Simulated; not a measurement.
# Cd2H4O4, r2SCAN: a self-consistent calculation at fixed positions

Program: an electronic-structure code (development build), plane waves with its own PAW datasets. The cell is disordered. It was generated, and needn't be a real material.

## Input

Lengths are in Å, energies in eV and positions fractional. Keys for the starting density, mixing and convergence are left out.

```yaml
crystal:
  lattice:
    - [4.164218, 0.059135, -0.087089]
    - [-0.295215, 4.65719, 0.186589]
    - [-0.489821, 0.284225, 5.29506]
  atoms:
    - { symbol: Cd, position: [0.410041, 0.260077, 0.720873] }
    - { symbol: Cd, position: [0.110542, 0.48641, 0.167467] }
    - { symbol: H, position: [0.733932, 0.793713, 0.563692] }
    - { symbol: H, position: [0.714765, 0.466316, 0.427051] }
    - { symbol: H, position: [0.810575, 0.097538, 0.495877] }
    - { symbol: O, position: [0.130914, 0.926352, 0.412371] }
    - { symbol: O, position: [0.597564, 0.18303, 0.204621] }
    - { symbol: O, position: [0.63999, 0.775941, 0.245891] }
    - { symbol: H, position: [0.926113, 0.964793, 0.07365] }
    - { symbol: O, position: [0.511432, 0.747784, 0.884361] }
kpoints:
  mp_grid: { grid: [4, 4, 4], shift: [0.5, 0.0, 0.5] }
magnetization:
  spin_polarized: false
scf:
  occupations: { method: fermi_dirac, width: 0.1058 }
  lower_state_search: "off"
hamiltonian:
  pseudopotentials: { kind: paw }
  xc: r2scan
basis:
  ecutwfc: 500
```

## Result

- Free energy: -18856.2724 eV per cell, -1885.6272 eV per atom (its zero depends on the PAW datasets)
- Energy extrapolated to zero smearing: -18856.2053 eV per cell
- Valence electrons: 68
- k-points at the start of the run: 32
- Spin: not polarised

Electrons near each atom are the smooth valence density's integral over a sphere (radii in Å: Cd 1.40, H 0.66, O 0.95). The spheres may overlap, only waves up to 11 Å⁻¹ are summed, and the values aren't ionic charges.

| Atom | Electrons |
|---|---|
| Cd 1 | 18.47 |
| Cd 2 | 18.45 |
| H 3 | 0.43 |
| H 4 | 0.51 |
| H 5 | 0.46 |
| O 6 | 5.38 |
| O 7 | 5.41 |
| O 8 | 5.36 |
| H 9 | 0.40 |
| O 10 | 5.38 |

Long-wave Fourier components of the smooth valence density, as its integral over the cell times exp(-iG·r), in electrons:

| h k l | d, Å | Re | Im |
|---|---|---|---|
| 0 0 1 | 5.268 | 4.88 | -8.35 |
| 0 1 0 | 4.644 | -8.97 | -9.48 |
| 1 0 0 | 4.136 | -9.71 | -12.8 |
| 0 1 1 | 3.658 | 1.55 | 9.86 |
| 1 0 -1 | 3.438 | -3.23 | 19.6 |
| 0 1 -1 | 3.332 | -20.6 | -4.09 |
| 1 -1 0 | 3.151 | -0.04 | -0.11 |
| 1 0 1 | 3.095 | 4.33 | -19.5 |
| 1 1 0 | 3.030 | -15.9 | 15.9 |
| 1 -1 -1 | 2.896 | -21.8 | -3.37 |
| 1 1 -1 | 2.647 | -6.06 | -1.89 |
| 0 0 2 | 2.634 | -21.3 | -9.99 |
| 1 1 1 | 2.607 | -7.88 | 4.16 |
| 1 -1 1 | 2.546 | 6.03 | 25.9 |

This state isn't known to be the ground state.
